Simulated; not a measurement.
# Br6Cs2U, r2SCAN: a self-consistent calculation at fixed positions

Program: an electronic-structure code (development build), plane waves with its own PAW datasets. The cell matches entry 1530946 of the Crystallography Open Database, at 1.044 times its volume per atom.

## Input

Lengths are in Å, energies in eV and positions fractional. Keys for the starting density, mixing and convergence are left out.

```yaml
crystal:
  lattice:
    - [0.0, 5.614967, 5.614967]
    - [5.614967, 0.0, 5.614967]
    - [5.614967, 5.614967, 0.0]
  atoms:
    - { symbol: Br, position: [0.75, 0.25, 0.25] }
    - { symbol: Br, position: [0.25, 0.75, 0.25] }
    - { symbol: Br, position: [0.25, 0.75, 0.75] }
    - { symbol: Br, position: [0.75, 0.25, 0.75] }
    - { symbol: Br, position: [0.25, 0.25, 0.75] }
    - { symbol: Br, position: [0.75, 0.75, 0.25] }
    - { symbol: Cs, position: [0.25, 0.25, 0.25] }
    - { symbol: Cs, position: [0.75, 0.75, 0.75] }
    - { symbol: U, position: [0.0, 0.0, 0.0] }
kpoints:
  mp_grid: { grid: [3, 3, 3], shift: [0.0, 0.0, 0.0] }
magnetization:
  spin_polarized: false
scf:
  occupations: { method: fermi_dirac }
  lower_state_search: standard
hamiltonian:
  pseudopotentials: { kind: paw }
  xc: r2scan
basis:
  ecutwfc: 500
```

## Result

- Free energy: -42244.4104 eV per cell, -4693.8234 eV per atom (its zero depends on the PAW datasets)
- Energy extrapolated to zero smearing: -42244.3225 eV per cell
- Valence electrons: 74
- k-points at the start of the run: 4
- Spin: not polarised

Electrons near each atom are the smooth valence density's integral over a sphere (radii in Å: Br 1.40, Cs 1.40, U 1.40). The spheres may overlap, only waves up to 11 Å⁻¹ are summed, and the values aren't ionic charges.

| Atom | Electrons |
|---|---|
| Br 1 | 6.11 |
| Br 2 | 6.11 |
| Br 3 | 6.11 |
| Br 4 | 6.11 |
| Br 5 | 6.11 |
| Br 6 | 6.11 |
| Cs 7 | 6.67 |
| Cs 8 | 6.67 |
| U 9 | 10.78 |

Long-wave Fourier components of the smooth valence density, as the integral over the cell of the density times exp(-iG·r), in electrons:

| h k l | d, Å | Re | Im |
|---|---|---|---|
| 0 0 1 | 6.484 | 11.0 | 0.00 |
| 0 1 0 | 6.484 | 11.0 | 0.00 |
| 1 0 0 | 6.484 | 11.0 | 0.00 |
| 1 1 1 | 6.484 | 11.0 | 0.00 |
| 0 1 1 | 5.615 | 8.75 | 0.00 |
| 1 0 1 | 5.615 | 8.75 | 0.00 |
| 1 1 0 | 5.615 | 8.75 | 0.00 |
| 0 1 -1 | 3.970 | 8.39 | 0.00 |
| 1 0 -1 | 3.970 | 8.39 | 0.00 |
| 1 1 2 | 3.970 | 8.39 | 0.00 |
| 1 2 1 | 3.970 | 8.39 | 0.00 |
| 1 -1 0 | 3.970 | 8.39 | 0.00 |
| 2 1 1 | 3.970 | 8.39 | 0.00 |
| 0 1 2 | 3.386 | 6.45 | 0.00 |

This state isn't known to be the ground state.
